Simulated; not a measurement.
# Cs3Se2Ru8H, r2SCAN: a self-consistent calculation at fixed positions

Program: an electronic-structure code (development build), plane waves with its own PAW datasets. The cell is a known structure type with other elements put in, then strained and with its atoms displaced. It was generated, and needn't be a real material.

## Input

Lengths are in Å, energies in eV and positions fractional. Keys for the starting density, mixing and convergence are left out.

```yaml
crystal:
  lattice:
    - [5.910599, 3.33248, -0.041453]
    - [5.996938, -3.479798, -0.015736]
    - [3.568303, -0.01218, -8.235415]
  atoms:
    - { symbol: Cs, position: [0.974273, 0.997701, 0.998768] }
    - { symbol: Cs, position: [0.222819, 0.183076, 0.385197] }
    - { symbol: Cs, position: [0.80426, 0.795755, 0.616963] }
    - { symbol: Se, position: [0.418009, 0.441554, 0.729032] }
    - { symbol: Se, position: [0.590321, 0.559033, 0.246279] }
    - { symbol: Ru, position: [0.717835, 0.254313, 0.327028] }
    - { symbol: Ru, position: [0.71651, 0.305811, 0.703312] }
    - { symbol: Ru, position: [0.293148, 0.753795, 0.706129] }
    - { symbol: Ru, position: [0.261818, 0.687487, 0.302357] }
    - { symbol: Ru, position: [0.35512, 0.410848, 0.969962] }
    - { symbol: Ru, position: [0.626901, 0.590773, 0.031467] }
    - { symbol: Ru, position: [0.298626, 0.254927, 0.758093] }
    - { symbol: Ru, position: [0.746871, 0.696109, 0.270906] }
    - { symbol: H, position: [0.488236, 0.505162, 0.000983] }
kpoints:
  mp_grid: { grid: [3, 3, 3], shift: [0.0, 0.0, 0.0] }
magnetization:
  spin_polarized: false
scf:
  occupations: { method: gaussian, width: 0.0308 }
  lower_state_search: "off"
hamiltonian:
  pseudopotentials: { kind: paw }
  xc: r2scan
basis:
  ecutwfc: 500
```

## Result

- Free energy: -75105.2858 eV per cell, -5364.6633 eV per atom (its zero depends on the PAW datasets)
- Energy extrapolated to zero smearing: -75105.2796 eV per cell
- Valence electrons: 188
- k-points at the start of the run: 14
- Spin: not polarised

Electrons near each atom are the smooth valence density's integral over a sphere (radii in Å: Cs 1.40, Se 1.40, Ru 1.40, H 0.66). The spheres may overlap, only waves up to 11 Å⁻¹ are summed, and the values aren't ionic charges.

| Atom | Electrons |
|---|---|
| Cs 1 | 6.72 |
| Cs 2 | 6.70 |
| Cs 3 | 6.70 |
| Se 4 | 21.75 |
| Se 5 | 21.26 |
| Ru 6 | 16.07 |
| Ru 7 | 16.70 |
| Ru 8 | 15.97 |
| Ru 9 | 15.76 |
| Ru 10 | 15.72 |
| Ru 11 | 16.35 |
| Ru 12 | 16.40 |
| Ru 13 | 15.88 |
| H 14 | 0.98 |

Long-wave Fourier components of the smooth valence density, as its integral over the cell times exp(-iG·r), in electrons:

| h k l | d, Å | Re | Im |
|---|---|---|---|
| 0 0 1 | 8.218 | 3.58 | 1.25 |
| 0 1 0 | 5.845 | -55.4 | -0.41 |
| 1 1 1 | 5.724 | -29.0 | 1.10 |
| 1 0 0 | 5.709 | -48.8 | 0.90 |
| 1 1 0 | 5.450 | 45.6 | 1.54 |
| 0 1 1 | 5.316 | 15.2 | 5.63 |
| 1 0 1 | 5.254 | 25.5 | -9.15 |
| 0 1 -1 | 4.353 | -43.0 | -3.79 |
| 1 0 -1 | 4.274 | -42.8 | 2.43 |
| 1 1 2 | 4.189 | -28.6 | -0.85 |
| 0 0 2 | 4.109 | -56.8 | 4.61 |
| 1 1 -1 | 3.880 | 24.7 | -1.83 |
| 0 1 2 | 3.750 | 32.7 | 0.48 |
| 1 0 2 | 3.743 | 30.7 | 4.64 |

This state isn't known to be the ground state.
